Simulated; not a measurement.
# Ru2Sn8Mg2, a composed functional: a self-consistent calculation at fixed positions

Program: an electronic-structure code (development build), plane waves with its own PAW datasets. The cell matches entry 1534610 of the Crystallography Open Database, at 1.026 times its volume per atom.

## Input

Lengths are in Å, energies in eV and positions fractional. Keys for the starting density, mixing and convergence are left out.

```yaml
crystal:
  lattice:
    - [0.0, 6.804171, 0.0]
    - [6.804171, 0.0, 0.0]
    - [3.402086, 3.402086, -5.637871]
  atoms:
    - { symbol: Ru, position: [0.25, 0.25, 0.5] }
    - { symbol: Ru, position: [0.75, 0.75, 0.5] }
    - { symbol: Sn, position: [0.70555, 0.51527, 0.27918] }
    - { symbol: Sn, position: [0.51527, 0.01527, 0.27918] }
    - { symbol: Sn, position: [0.01527, 0.20555, 0.27918] }
    - { symbol: Sn, position: [0.20555, 0.70555, 0.27918] }
    - { symbol: Sn, position: [0.79445, 0.29445, 0.72082] }
    - { symbol: Sn, position: [0.98473, 0.79445, 0.72082] }
    - { symbol: Sn, position: [0.48473, 0.98473, 0.72082] }
    - { symbol: Sn, position: [0.29445, 0.48473, 0.72082] }
    - { symbol: Mg, position: [0.0, 0.0, 0.0] }
    - { symbol: Mg, position: [0.5, 0.5, 0.0] }
kpoints:
  mp_grid: { grid: [3, 3, 3], shift: [0.0, 0.0, 0.0] }
magnetization:
  spin_polarized: false
scf:
  occupations: { method: gaussian, width: 0.2907 }
  lower_state_search: "off"
hamiltonian:
  pseudopotentials: { kind: paw }
  xc: { exchange: { pbe: 0.7, b88: 0.3 }, correlation: pbesol }
basis:
  ecutwfc: 420
```

## Result

- Free energy: -63956.5252 eV per cell, -5329.7104 eV per atom (its zero depends on the PAW datasets)
- Energy extrapolated to zero smearing: -63956.4856 eV per cell
- Valence electrons: 164
- k-points at the start of the run: 6
- Spin: not polarised

Electrons near each atom are the smooth valence density's integral over a sphere (radii in Å: Ru 1.40, Sn 1.40, Mg 1.40). The spheres may overlap, only waves up to 11 Å⁻¹ are summed, and the values aren't ionic charges.

| Atom | Electrons |
|---|---|
| Ru 1 | 15.14 |
| Ru 2 | 15.14 |
| Sn 3 | 12.31 |
| Sn 4 | 12.31 |
| Sn 5 | 12.31 |
| Sn 6 | 12.31 |
| Sn 7 | 12.31 |
| Sn 8 | 12.31 |
| Sn 9 | 12.31 |
| Sn 10 | 12.31 |
| Mg 11 | 9.04 |
| Mg 12 | 9.04 |

Long-wave Fourier components of the smooth valence density, as the integral over the cell of the density times exp(-iG·r), in electrons:

| h k l | d, Å | Re | Im |
|---|---|---|---|
| 0 0 1 | 5.638 | -27.1 | 0.00 |
| 1 1 1 | 4.811 | 15.1 | 0.00 |
| 1 -1 0 | 4.811 | 15.1 | 0.00 |
| 1 1 2 | 3.660 | -2.98 | 0.00 |
| 1 -1 1 | 3.660 | -2.98 | 0.00 |
| 1 -1 -1 | 3.660 | -2.98 | 0.00 |
| 1 1 0 | 3.660 | -2.98 | 0.00 |
| 0 2 1 | 3.402 | 10.2 | 0.00 |
| 2 0 1 | 3.402 | 10.2 | 0.00 |
| 1 2 1 | 2.938 | 31.6 | 0.00 |
| 1 2 2 | 2.938 | 31.6 | 0.00 |
| 1 -2 0 | 2.938 | -31.6 | 0.00 |
| 2 1 1 | 2.938 | -31.6 | 0.00 |
| 2 1 2 | 2.938 | -31.6 | 0.00 |

This state isn't known to be the ground state.
